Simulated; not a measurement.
# Ir4Lu4Si4, r2SCAN: a self-consistent calculation at fixed positions

Program: an electronic-structure code (development build), plane waves with its own PAW datasets. The cell matches entry 1535246 of the Crystallography Open Database, at 1.049 times its volume per atom.

## Input

Lengths are in Å, energies in eV and positions fractional. Keys for the starting density, mixing and convergence are left out.

```yaml
crystal:
  lattice:
    - [6.746298, 0.0, 0.0]
    - [0.0, 4.1951, 0.0]
    - [0.0, 0.0, 7.544881]
  atoms:
    - { symbol: Ir, position: [0.34135, 0.25, 0.43765] }
    - { symbol: Ir, position: [0.15865, 0.75, 0.93765] }
    - { symbol: Ir, position: [0.84135, 0.25, 0.06235] }
    - { symbol: Ir, position: [0.65865, 0.75, 0.56235] }
    - { symbol: Lu, position: [0.99114, 0.25, 0.6864] }
    - { symbol: Lu, position: [0.50886, 0.75, 0.1864] }
    - { symbol: Lu, position: [0.49114, 0.25, 0.8136] }
    - { symbol: Lu, position: [0.00886, 0.75, 0.3136] }
    - { symbol: Si, position: [0.206, 0.25, 0.1151] }
    - { symbol: Si, position: [0.294, 0.75, 0.6151] }
    - { symbol: Si, position: [0.706, 0.25, 0.3849] }
    - { symbol: Si, position: [0.794, 0.75, 0.8849] }
kpoints:
  mp_grid: { grid: [3, 4, 3], shift: [0.0, 0.0, 0.0] }
magnetization:
  spin_polarized: false
scf:
  occupations: { method: fermi_dirac }
  lower_state_search: "off"
hamiltonian:
  pseudopotentials: { kind: paw }
  xc: r2scan
basis:
  ecutwfc: 500
```

## Result

- Free energy: -109340.0372 eV per cell, -9111.6698 eV per atom (its zero depends on the PAW datasets)
- Energy extrapolated to zero smearing: -109339.9909 eV per cell
- Valence electrons: 184
- k-points at the start of the run: 12
- Spin: not polarised

Electrons near each atom are the smooth valence density's integral over a sphere (radii in Å: Ir 1.40, Lu 1.40, Si 1.40). The spheres may overlap, only waves up to 11 Å⁻¹ are summed, and the values aren't ionic charges.

| Atom | Electrons |
|---|---|
| Ir 1 | 16.12 |
| Ir 2 | 16.12 |
| Ir 3 | 16.12 |
| Ir 4 | 16.12 |
| Lu 5 | 22.93 |
| Lu 6 | 22.93 |
| Lu 7 | 22.93 |
| Lu 8 | 22.93 |
| Si 9 | 3.67 |
| Si 10 | 3.67 |
| Si 11 | 3.67 |
| Si 12 | 3.67 |

Long-wave Fourier components of the smooth valence density, as its integral over the cell times exp(-iG·r), in electrons:

| h k l | d, Å | Re | Im |
|---|---|---|---|
| 1 0 1 | 5.029 | -3.10 | 0.00 |
| 1 0 -1 | 5.029 | -3.10 | 0.00 |
| 0 0 2 | 3.772 | -18.9 | 0.00 |
| 0 1 1 | 3.667 | 47.6 | 0.00 |
| 0 1 -1 | 3.667 | -47.6 | 0.00 |
| 2 0 0 | 3.373 | 49.4 | 0.00 |
| 1 0 2 | 3.293 | 23.5 | 0.00 |
| 1 0 -2 | 3.293 | -23.5 | 0.00 |
| 1 1 1 | 3.221 | 28.0 | 0.00 |
| 1 1 -1 | 3.221 | 28.0 | 0.00 |
| 1 -1 1 | 3.221 | -28.0 | 0.00 |
| 1 -1 -1 | 3.221 | -28.0 | 0.00 |
| 2 0 1 | 3.079 | 5.47 | 0.00 |
| 2 0 -1 | 3.079 | -5.47 | 0.00 |

This state isn't known to be the ground state.
